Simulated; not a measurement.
# Dy4Au4, PBE: a self-consistent calculation at fixed positions

Program: an electronic-structure code (development build), plane waves with its own PAW datasets. The cell is disordered. It was generated, and needn't be a real material.

## Input

Lengths are in Å, energies in eV and positions fractional. Keys for the starting density, mixing and convergence are left out.

```yaml
crystal:
  lattice:
    - [6.863234, -0.838483, 0.749429]
    - [0.893353, 5.86535, 0.580647]
    - [-0.209747, 0.340355, 4.594742]
  atoms:
    - { symbol: Dy, position: [0.962954, 0.133207, 0.646083] }
    - { symbol: Dy, position: [0.646816, 0.159455, 0.167074] }
    - { symbol: Dy, position: [0.217063, 0.359112, 0.08533] }
    - { symbol: Dy, position: [0.34397, 0.880119, 0.89298] }
    - { symbol: Au, position: [0.840328, 0.546471, 0.287026] }
    - { symbol: Au, position: [0.739284, 0.732636, 0.782932] }
    - { symbol: Au, position: [0.495632, 0.649904, 0.427571] }
    - { symbol: Au, position: [0.134873, 0.636457, 0.534916] }
kpoints:
  mp_grid: { grid: [3, 3, 4], shift: [0.5, 0.0, 0.0] }
magnetization:
  spin_polarized: false
scf:
  occupations: { method: fermi_dirac }
  lower_state_search: "off"
hamiltonian:
  pseudopotentials: { kind: paw }
  xc: pbe
basis:
  ecutwfc: 420
```

## Result

- Free energy: -95005.4084 eV per cell, -11875.6760 eV per atom (its zero depends on the PAW datasets)
- Energy extrapolated to zero smearing: -95003.9492 eV per cell
- Valence electrons: 156
- k-points at the start of the run: 19
- Spin: not polarised

Electrons near each atom are the smooth valence density's integral over a sphere (radii in Å: Dy 1.40, Au 1.40). The spheres may overlap, only waves up to 11 Å⁻¹ are summed, and the values aren't ionic charges.

| Atom | Electrons |
|---|---|
| Dy 1 | 18.05 |
| Dy 2 | 17.96 |
| Dy 3 | 18.06 |
| Dy 4 | 18.08 |
| Au 5 | 18.21 |
| Au 6 | 18.06 |
| Au 7 | 18.15 |
| Au 8 | 18.12 |

Long-wave Fourier components of the smooth valence density, as its integral over the cell times exp(-iG·r), in electrons:

| h k l | d, Å | Re | Im |
|---|---|---|---|
| 1 0 0 | 6.941 | 2.62 | 4.27 |
| 0 1 0 | 5.879 | -15.8 | 18.3 |
| 1 1 0 | 4.558 | -8.20 | -12.1 |
| 0 0 1 | 4.545 | -4.60 | -2.67 |
| 1 -1 0 | 4.418 | -9.19 | 18.5 |
| 0 1 1 | 3.914 | -3.76 | 5.69 |
| 1 0 1 | 3.889 | -7.67 | 4.94 |
| 1 0 -1 | 3.722 | -22.6 | -19.4 |
| 1 1 1 | 3.504 | -7.01 | 10.7 |
| 2 0 0 | 3.471 | -16.4 | -1.98 |
| 0 1 -1 | 3.345 | 35.5 | -41.7 |
| 1 -1 -1 | 3.322 | 5.53 | -21.9 |
| 1 -1 1 | 3.034 | -13.4 | 6.19 |
| 2 1 0 | 3.031 | -1.60 | 1.81 |

This state isn't known to be the ground state.
